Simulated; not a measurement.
# As2Ni2, a composed functional: a self-consistent calculation at fixed positions

Program: an electronic-structure code (development build), plane waves with its own PAW datasets. The cell is a crystal's, with a point defect. It was generated, and needn't be a real material.

## Input

Lengths are in Å, energies in eV and positions fractional. Keys for the starting density, mixing and convergence are left out.

```yaml
crystal:
  lattice:
    - [1.769392, 3.135996, -0.02729]
    - [-1.802596, 3.155166, -0.10859]
    - [0.113057, -0.109094, 5.056185]
  atoms:
    - { symbol: As, position: [0.972933, 0.029512, 0.022315] }
    - { symbol: Ni, position: [0.014114, 0.974793, 0.495665], spin: 2.0 }
    - { symbol: Ni, position: [0.33909, 0.348967, 0.256399], spin: 2.0 }
    - { symbol: As, position: [0.641834, 0.690369, 0.744247] }
kpoints:
  mp_grid: { grid: [4, 4, 2], shift: [0, 0, 0] }
magnetization:
  spin_polarized: true
scf:
  occupations: { method: fermi_dirac }
hamiltonian:
  pseudopotentials: { kind: paw }
  xc:
    exchange: pbe
    correlation: pbe
    exx: { coeff: 0.211, omega: 0.273 }
basis:
  ecutwfc: 420
```

## Result

The hybrid ran on the mesh above. Its free energy and density were then corrected to a 6×6×4 mesh, by adding the change that a PBE run showed between the two meshes.

- Free energy: -21389.0648 eV per cell, -5347.2662 eV per atom (its zero depends on the PAW datasets)
- Valence electrons: 66
- k-points at the start of the run: 20
- Spin: collinear
- Total spin moment of the cell: about 0.5 μB

Electrons near each atom are the smooth valence density's integral over a sphere (radii in Å: As 1.40, Ni 1.38). The spheres may overlap, only waves up to 11 Å⁻¹ are summed, and the values aren't ionic charges. The spin moments are the program's own, from other spheres that don't overlap.

| Atom | Electrons | Spin moment, μB |
|---|---|---|
| As 1 | 14.47 | 0.01 |
| Ni 2 | 18.07 | 0.21 |
| Ni 3 | 17.95 | 0.31 |
| As 4 | 14.29 | 0.01 |

Long-wave Fourier components of the smooth valence density, as its integral over the cell times exp(-iG·r), in electrons:

| h k l | d, Å | Re | Im |
|---|---|---|---|
| 0 0 1 | 5.049 | -4.70 | -5.71 |
| 1 1 0 | 3.143 | 13.8 | 4.77 |
| 0 1 0 | 3.116 | 11.9 | -1.45 |
| 1 0 0 | 3.092 | 10.1 | -3.32 |
| 0 1 -1 | 2.726 | 16.2 | -6.19 |
| 1 1 -1 | 2.721 | -23.5 | 0.12 |
| 1 0 1 | 2.658 | -21.1 | 2.32 |
| 1 1 1 | 2.619 | 16.3 | -2.49 |
| 1 0 -1 | 2.616 | 14.3 | 3.37 |
| 0 1 1 | 2.583 | -22.1 | -1.05 |
| 0 0 2 | 2.524 | -0.27 | -1.46 |
| 0 1 -2 | 2.022 | 25.4 | 4.01 |
| 1 1 -2 | 2.011 | 26.2 | -1.40 |
| 1 0 2 | 1.973 | 28.3 | 2.06 |

This state isn't known to be the ground state.
